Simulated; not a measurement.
# BrF, a composed functional: a self-consistent calculation at fixed positions

Program: an electronic-structure code (development build), plane waves with its own PAW datasets. The cell is a known structure type with other elements put in, then strained and with its atoms displaced. It was generated, and needn't be a real material.

## Input

Lengths are in Å, energies in eV and positions fractional. Keys for the starting density, mixing and convergence are left out.

```yaml
crystal:
  lattice:
    - [-0.042396, 2.678731, 2.711323]
    - [2.62528, -0.045101, 2.714028]
    - [2.61133, 2.667486, -0.031151]
  atoms:
    - { symbol: Br, position: [0.00844, 0.077165, 0.930259] }
    - { symbol: F, position: [0.557284, 0.458561, 0.52723] }
kpoints:
  mp_grid: { grid: [6, 6, 6], shift: [0.5, 0.5, 0.5] }
magnetization:
  spin_polarized: false
scf:
  occupations: { method: fermi_dirac, width: 0.0407 }
  lower_state_search: "off"
hamiltonian:
  pseudopotentials: { kind: paw }
  xc: { exchange: r2scan, correlation: pbesol }
basis:
  ecutwfc: 500
```

## Result

- Free energy: -3606.1338 eV per cell, -1803.0669 eV per atom (its zero depends on the PAW datasets)
- Energy extrapolated to zero smearing: -3606.1174 eV per cell
- Valence electrons: 14
- k-points at the start of the run: 108
- Spin: not polarised

Electrons near each atom are the smooth valence density's integral over a sphere (radii in Å: Br 1.40, F 0.96). The spheres may overlap, only waves up to 11 Å⁻¹ are summed, and the values aren't ionic charges.

| Atom | Electrons |
|---|---|
| Br 1 | 5.65 |
| F 2 | 6.52 |

Long-wave Fourier components of the smooth valence density, as the integral over the cell of the density times exp(-iG·r), in electrons:

| h k l | d, Å | Re | Im |
|---|---|---|---|
| 0 1 0 | 3.126 | -2.79 | -2.75 |
| 1 0 0 | 3.123 | -2.23 | 1.80 |
| 0 0 1 | 3.104 | -2.82 | 2.15 |
| 1 1 1 | 3.057 | -2.44 | 1.20 |
| 1 1 0 | 2.728 | 6.91 | -1.61 |
| 1 0 1 | 2.695 | 6.59 | -1.71 |
| 0 1 1 | 2.639 | 6.99 | 0.35 |
| 0 1 -1 | 1.929 | 3.76 | 1.10 |
| 1 0 -1 | 1.907 | 4.07 | -0.93 |
| 1 -1 0 | 1.906 | 3.59 | -1.91 |
| 2 1 1 | 1.905 | 3.69 | -2.33 |
| 1 2 1 | 1.887 | 4.01 | -0.28 |
| 1 1 2 | 1.866 | 3.84 | -1.38 |
| 1 1 -1 | 1.645 | -3.00 | -0.23 |

This state isn't known to be the ground state.
